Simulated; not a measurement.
# PtK2Br6, r2SCAN: a self-consistent calculation at fixed positions

Program: an electronic-structure code (development build), plane waves with its own PAW datasets. The cell is disordered. It was generated, and needn't be a real material.

## Input

Lengths are in Å, energies in eV and positions fractional. Keys for the starting density, mixing and convergence are left out.

```yaml
crystal:
  lattice:
    - [5.826178, 0.281579, 0.855417]
    - [0.111207, 7.740062, 0.67949]
    - [0.418455, 0.82818, 6.319221]
  atoms:
    - { symbol: Pt, position: [0.344995, 0.143942, 0.614717] }
    - { symbol: K, position: [0.774139, 0.288207, 0.856455] }
    - { symbol: K, position: [0.268746, 0.965993, 0.176087] }
    - { symbol: Br, position: [0.204097, 0.416116, 0.092566] }
    - { symbol: Br, position: [0.90767, 0.913185, 0.672433] }
    - { symbol: Br, position: [0.821066, 0.221424, 0.366041] }
    - { symbol: Br, position: [0.669897, 0.664869, 0.023212] }
    - { symbol: Br, position: [0.314016, 0.732204, 0.776077] }
    - { symbol: Br, position: [0.700177, 0.735729, 0.426106] }
kpoints:
  mp_grid: { grid: [3, 3, 3], shift: [0.0, 0.5, 0.5] }
magnetization:
  spin_polarized: false
scf:
  occupations: { method: fermi_dirac }
  lower_state_search: "off"
hamiltonian:
  pseudopotentials: { kind: paw }
  xc: r2scan
basis:
  ecutwfc: 500
```

## Result

- Free energy: -32379.6983 eV per cell, -3597.7443 eV per atom (its zero depends on the PAW datasets)
- Energy extrapolated to zero smearing: -32379.5956 eV per cell
- Valence electrons: 78
- k-points at the start of the run: 14
- Spin: not polarised

Electrons near each atom are the smooth valence density's integral over a sphere (radii in Å: Pt 1.40, K 1.40, Br 1.40). The spheres may overlap, only waves up to 11 Å⁻¹ are summed, and the values aren't ionic charges.

| Atom | Electrons |
|---|---|
| Pt 1 | 16.61 |
| K 2 | 7.82 |
| K 3 | 7.81 |
| Br 4 | 5.99 |
| Br 5 | 5.98 |
| Br 6 | 6.00 |
| Br 7 | 5.99 |
| Br 8 | 5.95 |
| Br 9 | 5.99 |

Long-wave Fourier components of the smooth valence density, as the integral over the cell of the density times exp(-iG·r), in electrons:

| h k l | d, Å | Re | Im |
|---|---|---|---|
| 0 1 0 | 7.583 | 12.7 | -7.57 |
| 0 0 1 | 6.104 | -4.16 | 9.34 |
| 1 0 0 | 5.756 | -6.50 | -5.26 |
| 0 1 1 | 5.321 | -9.15 | 10.5 |
| 1 0 1 | 4.692 | 5.20 | -2.12 |
| 1 1 0 | 4.651 | -6.75 | -11.3 |
| 1 -1 0 | 4.521 | 2.80 | -9.72 |
| 1 1 1 | 4.362 | 3.90 | -2.96 |
| 0 1 -1 | 4.338 | -17.3 | 1.50 |
| 1 0 -1 | 3.817 | 1.25 | 5.02 |
| 0 2 0 | 3.791 | -12.5 | -6.84 |
| 1 -1 1 | 3.700 | -0.73 | 6.63 |
| 1 -1 -1 | 3.570 | -11.8 | 7.89 |
| 0 2 1 | 3.567 | 11.3 | 2.13 |

This state isn't known to be the ground state.
